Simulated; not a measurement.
# Ti2P2, PBE +U: a self-consistent calculation at fixed positions

Program: an electronic-structure code (development build), plane waves with its own PAW datasets. The cell is a known structure type with other elements put in, at an estimated volume. It was generated, and needn't be a real material.

## Input

Lengths are in Å, energies in eV and positions fractional. Keys for the starting density, mixing and convergence are left out.

```yaml
crystal:
  lattice:
    - [5.16128185, 2.58064093, 2.58064093]
    - [2.58064093, 5.16128185, 2.58064093]
    - [2.58064093, 2.58064093, 5.16128185]
  atoms:
    - { symbol: Ti, position: [0.0, 0.0, 0.0], spin: 1.0 }
    - { symbol: Ti, position: [0.5, 0.5, 0.5], spin: -1.0 }
    - { symbol: P, position: [0.25, 0.25, 0.25] }
    - { symbol: P, position: [0.75, 0.75, 0.75] }
kpoints:
  mp_grid: { grid: [6, 6, 6], shift: [0.0, 0.0, 0.0] }
magnetization:
  spin_polarized: true
scf:
  occupations: { method: fermi_dirac }
hamiltonian:
  pseudopotentials: { kind: paw }
  xc: pbe
  hubbard:
    projectors: all-electron-ortho-atomic
    sites: [{ species: Ti, l: d, u_eff: 5.38 }]
basis:
  ecutwfc: 420
```

## Result

- Free energy: -6506.1561 eV per cell, -1626.5390 eV per atom (its zero depends on the PAW datasets)
- Energy extrapolated to zero smearing: -6506.1531 eV per cell
- Valence electrons: 34
- k-points at the start of the run: 112 (the crystal's symmetry wasn't imposed)
- Spin: collinear
- Total spin moment of the cell: about 0.0 μB

Electrons near each atom are the smooth valence density's integral over a sphere (radii in Å: Ti 1.40, P 1.39). The spheres may overlap, only waves up to 11 Å⁻¹ are summed, and the values aren't ionic charges. The spin moments are the program's own, from other spheres that don't overlap.

| Atom | Electrons | Spin moment, μB |
|---|---|---|
| Ti 1 | 10.78 | 0.98 |
| Ti 2 | 10.78 | -0.94 |
| P 3 | 4.82 | -0.01 |
| P 4 | 4.82 | -0.01 |

Long-wave Fourier components of the smooth valence density, as the integral over the cell of the density times exp(-iG·r), in electrons:

| h k l | d, Å | Re | Im |
|---|---|---|---|
| 0 0 1 | 3.112 | -0.06 | 0.00 |
| 0 1 0 | 3.112 | -0.06 | 0.00 |
| 1 0 0 | 3.112 | -0.06 | 0.00 |
| 2 2 2 | 2.980 | 10.6 | 0.00 |
| 0 1 1 | 2.980 | 10.7 | 0.00 |
| 1 0 1 | 2.980 | 10.7 | 0.00 |
| 1 1 0 | 2.980 | 10.7 | 0.00 |
| 1 1 2 | 2.581 | 15.1 | 0.00 |
| 2 1 1 | 2.581 | 15.2 | 0.00 |
| 1 2 1 | 2.581 | 15.2 | 0.00 |
| 2 1 2 | 2.368 | 0.03 | 0.00 |
| 1 2 2 | 2.368 | 0.03 | 0.00 |
| 2 2 1 | 2.368 | 0.18 | 0.00 |
| 3 3 3 | 1.987 | 0.17 | 0.00 |

This state isn't known to be the ground state.
